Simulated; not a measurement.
# Nd2Co2Al, PBE: a self-consistent calculation at fixed positions

Program: an electronic-structure code (development build), plane waves with its own PAW datasets. The cell is a crystal's, with a point defect. It was generated, and needn't be a real material.

## Input

Lengths are in Å, energies in eV and positions fractional. Keys for the starting density, mixing and convergence are left out.

```yaml
crystal:
  lattice:
    - [-2.103103, 3.059603, 4.509511]
    - [4.217624, 0.021649, -0.009707]
    - [2.13525, 2.955502, -4.422077]
  atoms:
    - { symbol: Nd, position: [0.194826, 0.739407, 0.795665] }
    - { symbol: Nd, position: [0.833069, 0.330259, 0.190609] }
    - { symbol: Co, position: [0.288452, 0.030492, 0.265561] }
    - { symbol: Co, position: [0.696052, 0.949855, 0.720073] }
    - { symbol: Al, position: [0.489544, 0.441808, 0.535058] }
kpoints:
  mp_grid: { grid: [4, 5, 4], shift: [0.0, 0.5, 0.0] }
magnetization:
  spin_polarized: false
scf:
  occupations: { method: fermi_dirac }
  lower_state_search: "off"
hamiltonian:
  pseudopotentials: { kind: paw }
  xc: pbe
basis:
  ecutwfc: 420
```

## Result

- Free energy: -25449.2187 eV per cell, -5089.8437 eV per atom (its zero depends on the PAW datasets)
- Energy extrapolated to zero smearing: -25448.6084 eV per cell
- Valence electrons: 65
- k-points at the start of the run: 42
- Spin: not polarised

Electrons near each atom are the smooth valence density's integral over a sphere (radii in Å: Nd 1.40, Co 1.39, Al 1.40). The spheres may overlap, only waves up to 11 Å⁻¹ are summed, and the values aren't ionic charges.

| Atom | Electrons |
|---|---|
| Nd 1 | 11.53 |
| Nd 2 | 11.51 |
| Co 3 | 16.49 |
| Co 4 | 16.57 |
| Al 5 | 2.24 |

Long-wave Fourier components of the smooth valence density, as its integral over the cell times exp(-iG·r), in electrons:

| h k l | d, Å | Re | Im |
|---|---|---|---|
| 1 0 0 | 5.053 | -1.78 | -1.32 |
| 0 0 1 | 4.921 | 0.67 | 0.49 |
| 1 0 -1 | 4.460 | 17.0 | 2.37 |
| 1 -1 -1 | 3.820 | 19.0 | -2.20 |
| 0 1 0 | 3.805 | 21.5 | 2.29 |
| 0 1 1 | 3.470 | -24.7 | 1.72 |
| 1 -1 0 | 3.436 | -15.1 | -2.22 |
| 1 0 1 | 3.006 | -9.25 | -2.82 |
| 1 1 0 | 2.756 | -3.75 | -3.88 |
| 2 -1 -1 | 2.749 | 3.03 | 0.01 |
| 1 -1 -2 | 2.722 | 2.32 | 0.98 |
| 2 0 -1 | 2.696 | -20.5 | 1.65 |
| 0 1 -1 | 2.695 | 11.7 | -2.18 |
| 1 0 -2 | 2.635 | -9.67 | 1.55 |

This state isn't known to be the ground state.
